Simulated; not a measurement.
# Sr2Ti2O6, r2SCAN +U: a self-consistent calculation at fixed positions

Program: an electronic-structure code (development build), plane waves with its own PAW datasets. The cell matches entry 7212245 of the Crystallography Open Database, at 0.968 times its volume per atom.

## Input

Lengths are in Å, energies in eV and positions fractional. Keys for the starting density, mixing and convergence are left out.

```yaml
crystal:
  lattice:
    - [3.86288638, 0.0, 3.86288638]
    - [0.0, 3.86288638, 0.0]
    - [3.86288638, 0.0, -3.86288638]
  atoms:
    - { symbol: Sr, position: [0.0, 0.0, 0.0] }
    - { symbol: Sr, position: [0.5, 0.0, 0.5] }
    - { symbol: Ti, position: [0.0, 0.5, 0.5] }
    - { symbol: Ti, position: [0.5, 0.5, 0.0] }
    - { symbol: O, position: [0.25, 0.5, 0.75] }
    - { symbol: O, position: [0.75, 0.5, 0.25] }
    - { symbol: O, position: [0.0, 0.0, 0.5] }
    - { symbol: O, position: [0.5, 0.0, 0.0] }
    - { symbol: O, position: [0.25, 0.5, 0.25] }
    - { symbol: O, position: [0.75, 0.5, 0.75] }
kpoints:
  mp_grid: { grid: [4, 5, 4], shift: [0.5, 0.0, 0.5] }
magnetization:
  spin_polarized: false
scf:
  occupations: { method: fermi_dirac }
hamiltonian:
  pseudopotentials: { kind: paw }
  xc: r2scan
  hubbard:
    projectors: all-electron-ortho-atomic
    sites:
      - { species: Ti, l: d, u_eff: 3.87 }
      - { species: O, l: p, u_eff: 6.05 }
basis:
  ecutwfc: 500
```

## Result

- Free energy: -15530.7929 eV per cell, -1553.0793 eV per atom (its zero depends on the PAW datasets)
- Energy extrapolated to zero smearing: -15530.7929 eV per cell
- Valence electrons: 80
- k-points at the start of the run: 9
- Spin: not polarised

Electrons near each atom are the smooth valence density's integral over a sphere (radii in Å: Sr 1.40, Ti 1.40, O 0.95). The spheres may overlap, only waves up to 11 Å⁻¹ are summed, and the values aren't ionic charges.

| Atom | Electrons |
|---|---|
| Sr 1 | 8.05 |
| Sr 2 | 8.05 |
| Ti 3 | 11.98 |
| Ti 4 | 11.98 |
| O 5 | 5.90 |
| O 6 | 5.90 |
| O 7 | 5.90 |
| O 8 | 5.90 |
| O 9 | 5.90 |
| O 10 | 5.90 |

Eigenvalues of the Hubbard occupation matrices (for one spin):

- Ti 3 3d: 0.13 0.13 0.13 0.29 0.29
- Ti 4 3d: 0.13 0.13 0.13 0.29 0.29
- O 5 2p: 0.83 0.91 0.91
- O 6 2p: 0.83 0.91 0.91
- O 7 2p: 0.83 0.91 0.91
- O 8 2p: 0.83 0.91 0.91
- O 9 2p: 0.83 0.91 0.91
- O 10 2p: 0.83 0.91 0.91

Long-wave Fourier components of the smooth valence density, as its integral over the cell times exp(-iG·r), in electrons:

| h k l | d, Å | Re | Im |
|---|---|---|---|
| 0 1 0 | 3.863 | -15.0 | 0.00 |
| 1 0 1 | 3.863 | -15.0 | 0.00 |
| 1 0 -1 | 3.863 | -15.0 | 0.00 |
| 0 0 2 | 2.732 | 12.4 | 0.00 |
| 1 1 1 | 2.732 | 12.4 | 0.00 |
| 1 1 -1 | 2.732 | 12.4 | 0.00 |
| 1 -1 1 | 2.732 | 12.4 | 0.00 |
| 1 -1 -1 | 2.732 | 12.4 | 0.00 |
| 2 0 0 | 2.732 | 12.4 | 0.00 |
| 0 1 2 | 2.230 | 16.8 | 0.00 |
| 0 1 -2 | 2.230 | 16.8 | 0.00 |
| 2 1 0 | 2.230 | 16.8 | 0.00 |
| 2 -1 0 | 2.230 | 16.8 | 0.00 |
| 0 2 0 | 1.931 | 31.0 | 0.00 |

This state isn't known to be the ground state.
